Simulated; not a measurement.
# Ga10Pd2, r2SCAN: a self-consistent calculation at fixed positions

Program: an electronic-structure code (development build), plane waves with its own PAW datasets. The cell matches entry 1522867 of the Crystallography Open Database, at 0.980 times its volume per atom.

## Input

Lengths are in Å, energies in eV and positions fractional. Keys for the starting density, mixing and convergence are left out.

```yaml
crystal:
  lattice:
    - [-3.20235126, 3.20235126, 4.96791558]
    - [3.20235126, -3.20235126, 4.96791558]
    - [3.20235126, 3.20235126, -4.96791558]
  atoms:
    - { symbol: Ga, position: [0.0, 0.0, 0.0] }
    - { symbol: Ga, position: [0.5, 0.5, 0.0] }
    - { symbol: Pd, position: [0.25, 0.25, 0.0] }
    - { symbol: Pd, position: [0.75, 0.75, 0.0] }
    - { symbol: Ga, position: [0.79, 0.29, 0.8] }
    - { symbol: Ga, position: [0.29, 0.49, 0.5] }
    - { symbol: Ga, position: [0.49, 0.99, 0.2] }
    - { symbol: Ga, position: [0.99, 0.79, 0.5] }
    - { symbol: Ga, position: [0.71, 0.51, 0.5] }
    - { symbol: Ga, position: [0.21, 0.71, 0.2] }
    - { symbol: Ga, position: [0.01, 0.21, 0.5] }
    - { symbol: Ga, position: [0.51, 0.01, 0.8] }
kpoints:
  mp_grid: { grid: [4, 4, 4], shift: [0.0, 0.0, 0.0] }
magnetization:
  spin_polarized: false
scf:
  occupations: { method: fermi_dirac }
  lower_state_search: "off"
hamiltonian:
  pseudopotentials: { kind: paw }
  xc: r2scan
basis:
  ecutwfc: 500
```

## Result

- Free energy: -51876.7044 eV per cell, -4323.0587 eV per atom (its zero depends on the PAW datasets)
- Energy extrapolated to zero smearing: -51876.6387 eV per cell
- Valence electrons: 166
- k-points at the start of the run: 13
- Spin: not polarised

Electrons near each atom are the smooth valence density's integral over a sphere (radii in Å: Ga 1.40, Pd 1.40). The spheres may overlap, only waves up to 11 Å⁻¹ are summed, and the values aren't ionic charges.

| Atom | Electrons |
|---|---|
| Ga 1 | 12.11 |
| Ga 2 | 12.11 |
| Pd 3 | 17.59 |
| Pd 4 | 17.59 |
| Ga 5 | 11.99 |
| Ga 6 | 11.99 |
| Ga 7 | 11.99 |
| Ga 8 | 11.99 |
| Ga 9 | 11.99 |
| Ga 10 | 11.99 |
| Ga 11 | 11.99 |
| Ga 12 | 11.99 |

Long-wave Fourier components of the smooth valence density, as its integral over the cell times exp(-iG·r), in electrons:

| h k l | d, Å | Re | Im |
|---|---|---|---|
| 1 1 -1 | 4.968 | -24.8 | 0.00 |
| 0 0 1 | 4.529 | 21.0 | 0.00 |
| 1 -1 0 | 4.529 | 21.0 | 0.00 |
| 0 2 -1 | 3.347 | -1.11 | 0.00 |
| 1 1 0 | 3.347 | -1.11 | 0.00 |
| 1 1 -2 | 3.347 | -1.11 | 0.00 |
| 2 0 -1 | 3.347 | -1.11 | 0.00 |
| 1 -1 1 | 3.202 | 20.2 | 0.00 |
| 1 -1 -1 | 3.202 | 20.2 | 0.00 |
| 0 1 1 | 2.752 | 33.9 | 0.00 |
| 0 1 -2 | 2.752 | -33.9 | 0.00 |
| 1 0 1 | 2.752 | -33.9 | 0.00 |
| 1 0 -2 | 2.752 | 33.9 | 0.00 |
| 1 -2 0 | 2.752 | -33.9 | 0.00 |

This state isn't known to be the ground state.
